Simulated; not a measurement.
# K2LiCrO6, PBE +U: a self-consistent calculation at fixed positions

Program: an electronic-structure code (development build), plane waves with its own PAW datasets. The cell is a known structure type with other elements put in, at an estimated volume. It was generated, and needn't be a real material.

## Input

Lengths are in Å, energies in eV and positions fractional. Keys for the starting density, mixing and convergence are left out.

```yaml
crystal:
  lattice:
    - [0.0, 3.74494644, 3.74494644]
    - [3.74494644, 0.0, 3.74494644]
    - [3.74494644, 3.74494644, 0.0]
  atoms:
    - { symbol: K, position: [0.25, 0.25, 0.25] }
    - { symbol: K, position: [0.75, 0.75, 0.75] }
    - { symbol: Li, position: [0.5, 0.5, 0.5] }
    - { symbol: Cr, position: [0.0, 0.0, 0.0], spin: 3.0 }
    - { symbol: O, position: [0.7689, 0.2311, 0.2311] }
    - { symbol: O, position: [0.2311, 0.7689, 0.2311] }
    - { symbol: O, position: [0.2311, 0.7689, 0.7689] }
    - { symbol: O, position: [0.7689, 0.2311, 0.7689] }
    - { symbol: O, position: [0.2311, 0.2311, 0.7689] }
    - { symbol: O, position: [0.7689, 0.7689, 0.2311] }
kpoints:
  mp_grid: { grid: [4, 4, 4], shift: [0.0, 0.0, 0.0] }
magnetization:
  spin_polarized: true
scf:
  occupations: { method: fermi_dirac, width: 0.0993 }
  lower_state_search: "off"
hamiltonian:
  pseudopotentials: { kind: paw }
  xc: pbe
  hubbard:
    projectors: all-electron-ortho-atomic
    sites: [{ species: Cr, l: d, u_eff: 4.58 }]
basis:
  ecutwfc: 420
```

## Result

- Free energy: -10053.0043 eV per cell, -1005.3004 eV per atom (its zero depends on the PAW datasets)
- Energy extrapolated to zero smearing: -10052.9250 eV per cell
- Valence electrons: 71
- k-points at the start of the run: 8
- Spin: collinear
- Total spin moment of the cell: about -3.0 μB

Electrons near each atom are the smooth valence density's integral over a sphere (radii in Å: K 1.40, Li 1.40, Cr 1.40, O 0.95). The spheres may overlap, only waves up to 11 Å⁻¹ are summed, and the values aren't ionic charges. The spin moments are the program's own, from other spheres that don't overlap.

| Atom | Electrons | Spin moment, μB |
|---|---|---|
| K 1 | 8.01 | -0.01 |
| K 2 | 8.01 | -0.01 |
| Li 3 | 3.79 | 0.00 |
| Cr 4 | 17.29 | 0.52 |
| O 5 | 5.62 | -0.50 |
| O 6 | 5.62 | -0.50 |
| O 7 | 5.62 | -0.50 |
| O 8 | 5.62 | -0.50 |
| O 9 | 5.62 | -0.50 |
| O 10 | 5.62 | -0.50 |

Eigenvalues of the Hubbard occupation matrices (spin up; spin down):

- Cr 4 3d: 0.50 0.50 0.52 0.52 0.52; 0.31 0.31 0.31 0.44 0.44

Long-wave Fourier components of the smooth valence density, as its integral over the cell times exp(-iG·r), in electrons:

| h k l | d, Å | Re | Im |
|---|---|---|---|
| 0 0 1 | 4.324 | 12.5 | 0.00 |
| 0 1 0 | 4.324 | 12.5 | 0.00 |
| 1 0 0 | 4.324 | 12.5 | 0.00 |
| 1 1 1 | 4.324 | 12.5 | 0.00 |
| 0 1 1 | 3.745 | 10.6 | 0.00 |
| 1 0 1 | 3.745 | 10.6 | 0.00 |
| 1 1 0 | 3.745 | 10.6 | 0.00 |
| 0 1 -1 | 2.648 | 11.4 | 0.00 |
| 1 0 -1 | 2.648 | 11.4 | 0.00 |
| 1 1 2 | 2.648 | 11.4 | 0.00 |
| 1 2 1 | 2.648 | 11.4 | 0.00 |
| 1 -1 0 | 2.648 | 11.4 | 0.00 |
| 2 1 1 | 2.648 | 11.4 | 0.00 |
| 0 1 2 | 2.258 | 4.93 | 0.00 |

This state isn't known to be the ground state.
